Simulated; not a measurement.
# Ni2Co4O8, PBE +U: a self-consistent calculation at fixed positions

Program: an electronic-structure code (development build), plane waves with its own PAW datasets. The cell is a known structure type with other elements put in, at an estimated volume. It was generated, and needn't be a real material.

## Input

Lengths are in Å, energies in eV and positions fractional. Keys for the starting density, mixing and convergence are left out.

```yaml
crystal:
  lattice:
    - [0.0, 4.15400778, 4.15400778]
    - [4.15400778, 0.0, 4.15400778]
    - [4.15400778, 4.15400778, 0.0]
  atoms:
    - { symbol: Ni, position: [0.125, 0.125, 0.125], spin: 2.0 }
    - { symbol: Ni, position: [0.875, 0.875, 0.875], spin: -2.0 }
    - { symbol: Co, position: [0.5, 0.5, 0.5], spin: 3.0 }
    - { symbol: Co, position: [0.0, 0.5, 0.5], spin: -3.0 }
    - { symbol: Co, position: [0.5, 0.5, 0.0], spin: 3.0 }
    - { symbol: Co, position: [0.5, 0.0, 0.5], spin: -3.0 }
    - { symbol: O, position: [0.261, 0.261, 0.261], spin: 0.0 }
    - { symbol: O, position: [0.283, 0.739, 0.739], spin: 0.0 }
    - { symbol: O, position: [0.261, 0.261, 0.717], spin: 0.0 }
    - { symbol: O, position: [0.739, 0.283, 0.739], spin: 0.0 }
    - { symbol: O, position: [0.717, 0.261, 0.261], spin: 0.0 }
    - { symbol: O, position: [0.739, 0.739, 0.739], spin: 0.0 }
    - { symbol: O, position: [0.261, 0.717, 0.261], spin: 0.0 }
    - { symbol: O, position: [0.739, 0.739, 0.283], spin: 0.0 }
kpoints:
  mp_grid: { grid: [4, 4, 4], shift: [0.0, 0.0, 0.0] }
magnetization:
  spin_polarized: true
scf:
  occupations: { method: fermi_dirac, width: 0.0361 }
hamiltonian:
  pseudopotentials: { kind: paw }
  xc: pbe
  hubbard:
    projectors: all-electron-ortho-atomic
    sites:
      - { species: Co, l: d, u_eff: 1.64 }
      - { species: Ni, l: d, u_eff: 3.46 }
      - { species: O, l: p, u_eff: 4.05 }
basis:
  ecutwfc: 420
```

## Result

- Free energy: -36698.0025 eV per cell, -2621.2859 eV per atom (its zero depends on the PAW datasets)
- Energy extrapolated to zero smearing: -36698.0025 eV per cell
- Valence electrons: 152
- k-points at the start of the run: 36 (the crystal's symmetry wasn't imposed)
- Spin: collinear
- Total spin moment of the cell: about 0.0 μB

Electrons near each atom are the smooth valence density's integral over a sphere (radii in Å: Ni 1.38, Co 1.39, O 0.95). The spheres may overlap, only waves up to 11 Å⁻¹ are summed, and the values aren't ionic charges. The spin moments are the program's own, from other spheres that don't overlap.

| Atom | Electrons | Spin moment, μB |
|---|---|---|
| Ni 1 | 17.55 | 1.66 |
| Ni 2 | 17.55 | -1.66 |
| Co 3 | 17.14 | -0.02 |
| Co 4 | 17.14 | 0.00 |
| Co 5 | 17.14 | 0.00 |
| Co 6 | 17.14 | 0.02 |
| O 7 | 5.70 | 0.04 |
| O 8 | 5.70 | -0.04 |
| O 9 | 5.70 | 0.04 |
| O 10 | 5.70 | -0.04 |
| O 11 | 5.70 | 0.04 |
| O 12 | 5.71 | -0.01 |
| O 13 | 5.71 | 0.01 |
| O 14 | 5.70 | -0.04 |

Long-wave Fourier components of the smooth valence density, as its integral over the cell times exp(-iG·r), in electrons:

| h k l | d, Å | Re | Im |
|---|---|---|---|
| 0 0 1 | 4.797 | -11.7 | 0.00 |
| 0 1 0 | 4.797 | -11.7 | -0.01 |
| 1 0 0 | 4.797 | -11.7 | 0.00 |
| 1 1 1 | 4.797 | 11.7 | 0.01 |
| 1 0 1 | 4.154 | 0.03 | 0.00 |
| 0 1 -1 | 2.937 | 27.1 | -0.04 |
| 1 0 -1 | 2.937 | 27.2 | 0.00 |
| 1 1 2 | 2.937 | -27.1 | 0.04 |
| 1 2 1 | 2.937 | -27.1 | 0.08 |
| 1 -1 0 | 2.937 | 27.1 | 0.04 |
| 2 1 1 | 2.937 | -27.1 | 0.04 |
| 0 1 2 | 2.505 | -38.7 | 0.00 |
| 0 2 1 | 2.505 | -38.7 | 0.05 |
| 1 0 2 | 2.505 | -38.6 | 0.00 |

This state isn't known to be the ground state.
